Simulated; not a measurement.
# Mg4Rh3S4, r2SCAN: a self-consistent calculation at fixed positions

Program: an electronic-structure code (development build), plane waves with its own PAW datasets. The cell is a crystal's, with a point defect. It was generated, and needn't be a real material.

## Input

Lengths are in Å, energies in eV and positions fractional. Keys for the starting density, mixing and convergence are left out.

```yaml
crystal:
  lattice:
    - [6.716869, -0.043285, -0.023007]
    - [-0.027222, 4.226489, -0.013549]
    - [-0.024672, -0.023103, 7.246286]
  atoms:
    - { symbol: Mg, position: [0.009835, 0.273558, 0.680858] }
    - { symbol: Mg, position: [0.526549, 0.763183, 0.216624] }
    - { symbol: Mg, position: [0.552093, 0.248364, 0.834233] }
    - { symbol: Mg, position: [0.982585, 0.725541, 0.325017] }
    - { symbol: Rh, position: [0.133538, 0.689915, 0.927174] }
    - { symbol: Rh, position: [0.840163, 0.288412, 0.009211] }
    - { symbol: Rh, position: [0.670116, 0.761464, 0.562648] }
    - { symbol: S, position: [0.197184, 0.246409, 0.080519] }
    - { symbol: S, position: [0.314909, 0.758699, 0.599147] }
    - { symbol: S, position: [0.717437, 0.208183, 0.361554] }
    - { symbol: S, position: [0.786473, 0.690125, 0.887956] }
kpoints:
  mp_grid: { grid: [3, 4, 3], shift: [0.5, 0.5, 0.0] }
magnetization:
  spin_polarized: false
scf:
  occupations: { method: cold, width: 0.1726 }
  lower_state_search: "off"
hamiltonian:
  pseudopotentials: { kind: paw }
  xc: r2scan
total_charge: -1
basis:
  ecutwfc: 500
```

## Result

- Free energy: -30568.6686 eV per cell, -2778.9699 eV per atom (its zero depends on the PAW datasets)
- Energy extrapolated to zero smearing: -30568.6609 eV per cell
- Valence electrons: 116
- k-points at the start of the run: 18
- Spin: not polarised

Electrons near each atom are the smooth valence density's integral over a sphere (radii in Å: Mg 1.40, Rh 1.40, S 1.32). The spheres may overlap, only waves up to 11 Å⁻¹ are summed, and the values aren't ionic charges.

| Atom | Electrons |
|---|---|
| Mg 1 | 8.89 |
| Mg 2 | 8.83 |
| Mg 3 | 9.11 |
| Mg 4 | 8.82 |
| Rh 5 | 16.56 |
| Rh 6 | 17.00 |
| Rh 7 | 16.45 |
| S 8 | 5.51 |
| S 9 | 5.33 |
| S 10 | 5.44 |
| S 11 | 6.16 |

Long-wave Fourier components of the smooth valence density, as its integral over the cell times exp(-iG·r), in electrons:

| h k l | d, Å | Re | Im |
|---|---|---|---|
| 0 0 1 | 7.246 | 14.6 | 11.1 |
| 1 0 0 | 6.716 | 11.4 | 20.4 |
| 1 0 -1 | 4.943 | 11.7 | -9.65 |
| 1 0 1 | 4.909 | 15.2 | -5.26 |
| 0 1 0 | 4.226 | -9.01 | 12.6 |
| 0 1 -1 | 3.661 | -17.1 | -13.5 |
| 0 1 1 | 3.640 | 0.29 | -20.5 |
| 0 0 2 | 3.623 | 11.4 | 4.13 |
| 1 -1 0 | 3.598 | -16.5 | 7.08 |
| 1 1 0 | 3.556 | -0.78 | -4.69 |
| 2 0 0 | 3.358 | 4.33 | -16.8 |
| 1 -1 1 | 3.225 | -21.2 | -11.5 |
| 1 -1 -1 | 3.220 | -22.1 | -6.03 |
| 1 1 -1 | 3.204 | 17.6 | 5.09 |

This state isn't known to be the ground state.
